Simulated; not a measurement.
# PrO3Co, PBE: a self-consistent calculation at fixed positions

Program: an electronic-structure code (development build), plane waves with its own PAW datasets. The cell is strained, with displaced atoms. It was generated, and needn't be a real material.

## Input

Lengths are in Å, energies in eV and positions fractional. Keys for the starting density, mixing and convergence are left out.

```yaml
crystal:
  lattice:
    - [3.697042, 0.006082, 0.007245]
    - [0.006082, 3.670082, 0.003591]
    - [0.007245, 0.003591, 3.69894]
  atoms:
    - { symbol: Pr, position: [0.981496, 0.012435, 0.992085] }
    - { symbol: O, position: [0.518589, 0.494218, 0.971804] }
    - { symbol: O, position: [0.969684, 0.522478, 0.435552] }
    - { symbol: O, position: [0.521229, 0.993524, 0.47779] }
    - { symbol: Co, position: [0.459073, 0.453082, 0.495017] }
kpoints:
  mp_grid: { grid: [5, 5, 5], shift: [0.5, 0.0, 0.0] }
magnetization:
  spin_polarized: false
scf:
  occupations: { method: fermi_dirac }
  lower_state_search: "off"
hamiltonian:
  pseudopotentials: { kind: paw }
  xc: pbe
basis:
  ecutwfc: 420
```

## Result

- Free energy: -13765.0445 eV per cell, -2753.0089 eV per atom (its zero depends on the PAW datasets)
- Energy extrapolated to zero smearing: -13764.8268 eV per cell
- Valence electrons: 48
- k-points at the start of the run: 63
- Spin: not polarised

Electrons near each atom are the smooth valence density's integral over a sphere (radii in Å: Pr 1.40, O 0.95, Co 1.39). The spheres may overlap, only waves up to 11 Å⁻¹ are summed, and the values aren't ionic charges.

| Atom | Electrons |
|---|---|
| Pr 1 | 10.45 |
| O 2 | 5.76 |
| O 3 | 5.75 |
| O 4 | 5.81 |
| Co 5 | 18.75 |

Long-wave Fourier components of the smooth valence density, as the integral over the cell of the density times exp(-iG·r), in electrons:

| h k l | d, Å | Re | Im |
|---|---|---|---|
| 0 0 1 | 3.699 | -11.0 | -1.86 |
| 1 0 0 | 3.697 | -11.0 | -0.45 |
| 0 1 0 | 3.670 | -10.8 | -3.81 |
| 1 0 1 | 2.620 | 12.2 | 1.55 |
| 1 0 -1 | 2.610 | 11.8 | 3.89 |
| 1 1 0 | 2.609 | 10.3 | 6.14 |
| 0 1 1 | 2.608 | 11.4 | 3.05 |
| 0 1 -1 | 2.603 | 11.0 | 1.33 |
| 1 -1 0 | 2.600 | 12.1 | -0.79 |
| 1 1 1 | 2.136 | 4.03 | -3.44 |
| 1 -1 1 | 2.129 | 1.71 | 2.96 |
| 1 1 -1 | 2.128 | 3.61 | -7.87 |
| 1 -1 -1 | 2.126 | 2.28 | -1.25 |
| 0 0 2 | 1.849 | 17.6 | 4.34 |

This state isn't known to be the ground state. Spin polarisation was switched off, and a magnetic state may lie much lower.
